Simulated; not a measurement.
# Ni2Cr4O8, a composed functional +U: a self-consistent calculation at fixed positions

Program: an electronic-structure code (development build), plane waves with its own PAW datasets. The cell is a slab in vacuum. It was generated, and needn't be a real material.

## Input

Lengths are in Å, energies in eV and positions fractional. Keys for the starting density, mixing and convergence are left out.

```yaml
crystal:
  lattice:
    - [5.713089, 0.0, 0.0]
    - [2.767206, 5.12681, 0.0]
    - [0.0, 0.0, 20.92158901]
  atoms:
    - { symbol: Ni, position: [0.434672, 0.473353, 0.50261716] }
    - { symbol: Ni, position: [0.131015, 0.113999, 0.54512995] }
    - { symbol: Cr, position: [0.965041, 0.9366, 0.43522026] }
    - { symbol: Cr, position: [0.839563, 0.747739, 0.53136255] }
    - { symbol: Cr, position: [0.968154, 0.471828, 0.41501836] }
    - { symbol: Cr, position: [0.484694, 0.924678, 0.40627889] }
    - { symbol: O, position: [0.649289, 0.089543, 0.4670164] }
    - { symbol: O, position: [0.481397, 0.924656, 0.56832825] }
    - { symbol: O, position: [0.622496, 0.594274, 0.47749775] }
    - { symbol: O, position: [0.169311, 0.117584, 0.46275622] }
    - { symbol: O, position: [0.900472, 0.477382, 0.58914527] }
    - { symbol: O, position: [0.404555, 0.426526, 0.59372111] }
    - { symbol: O, position: [0.97873, 0.856958, 0.58874059] }
    - { symbol: O, position: [0.107769, 0.633492, 0.48012069] }
kpoints:
  mp_grid: { grid: [4, 4, 1], shift: [0.5, 0.5, 0.0] }
magnetization:
  spin_polarized: false
scf:
  occupations: { method: fermi_dirac, width: 0.0245 }
  lower_state_search: "off"
hamiltonian:
  pseudopotentials: { kind: paw }
  xc: { exchange: { pbe: 0.12, rpbe: 0.88 }, correlation: lda }
  hubbard:
    projectors: all-electron-ortho-atomic
    sites:
      - { species: Cr, l: d, u: 2.61, j: 0.62 }
      - { species: Ni, l: d, u: 2.07, j: 0.41 }
efield:
  axis: 3
  dipole_correction: true
basis:
  ecutwfc: 420
```

## Result

- Free energy: -29964.6544 eV per cell, -2140.3325 eV per atom (its zero depends on the PAW datasets)
- Energy extrapolated to zero smearing: -29964.6377 eV per cell
- Valence electrons: 140
- k-points at the start of the run: 8
- Spin: not polarised

Electrons near each atom are the smooth valence density's integral over a sphere (radii in Å: Ni 1.38, Cr 1.40, O 0.95). The spheres may overlap, only waves up to 11 Å⁻¹ are summed, and the values aren't ionic charges.

| Atom | Electrons |
|---|---|
| Ni 1 | 19.06 |
| Ni 2 | 18.08 |
| Cr 3 | 14.46 |
| Cr 4 | 15.10 |
| Cr 5 | 13.23 |
| Cr 6 | 13.17 |
| O 7 | 5.75 |
| O 8 | 5.51 |
| O 9 | 5.81 |
| O 10 | 5.81 |
| O 11 | 5.45 |
| O 12 | 5.28 |
| O 13 | 5.51 |
| O 14 | 6.02 |

Eigenvalues of the Hubbard occupation matrices (for one spin):

- Ni 1 3d: 0.68 0.74 0.90 0.95 0.96
- Ni 2 3d: 0.58 0.85 0.90 0.94 0.97
- Cr 3 3d: 0.27 0.33 0.50 0.64 0.66
- Cr 4 3d: 0.39 0.42 0.46 0.47 0.51
- Cr 5 3d: 0.12 0.18 0.38 0.84 0.89
- Cr 6 3d: 0.12 0.22 0.32 0.82 0.93

Long-wave Fourier components of the smooth valence density, as the integral over the cell of the density times exp(-iG·r), in electrons:

| h k l | d, Å | Re | Im |
|---|---|---|---|
| 0 0 1 | 20.922 | -129 | -4.12 |
| 0 0 2 | 10.461 | 98.2 | 6.27 |
| 0 0 3 | 6.974 | -58.5 | -5.63 |
| 0 0 4 | 5.230 | 20.6 | 2.69 |
| 0 1 0 | 5.127 | 4.43 | 10.8 |
| 1 0 0 | 5.027 | 13.4 | -4.02 |
| 0 1 1 | 4.979 | -0.91 | -13.3 |
| 0 1 -1 | 4.979 | -5.90 | -5.76 |
| 1 1 0 | 4.954 | -11.2 | -2.12 |
| 1 0 1 | 4.888 | -9.04 | 4.60 |
| 1 0 -1 | 4.888 | -14.8 | 3.65 |
| 1 1 1 | 4.820 | 6.48 | 6.04 |
| 1 1 -1 | 4.820 | 10.2 | -3.76 |
| 0 1 2 | 4.604 | -3.56 | 12.0 |

This state isn't known to be the ground state. Spin polarisation was switched off, and a magnetic state may lie much lower.
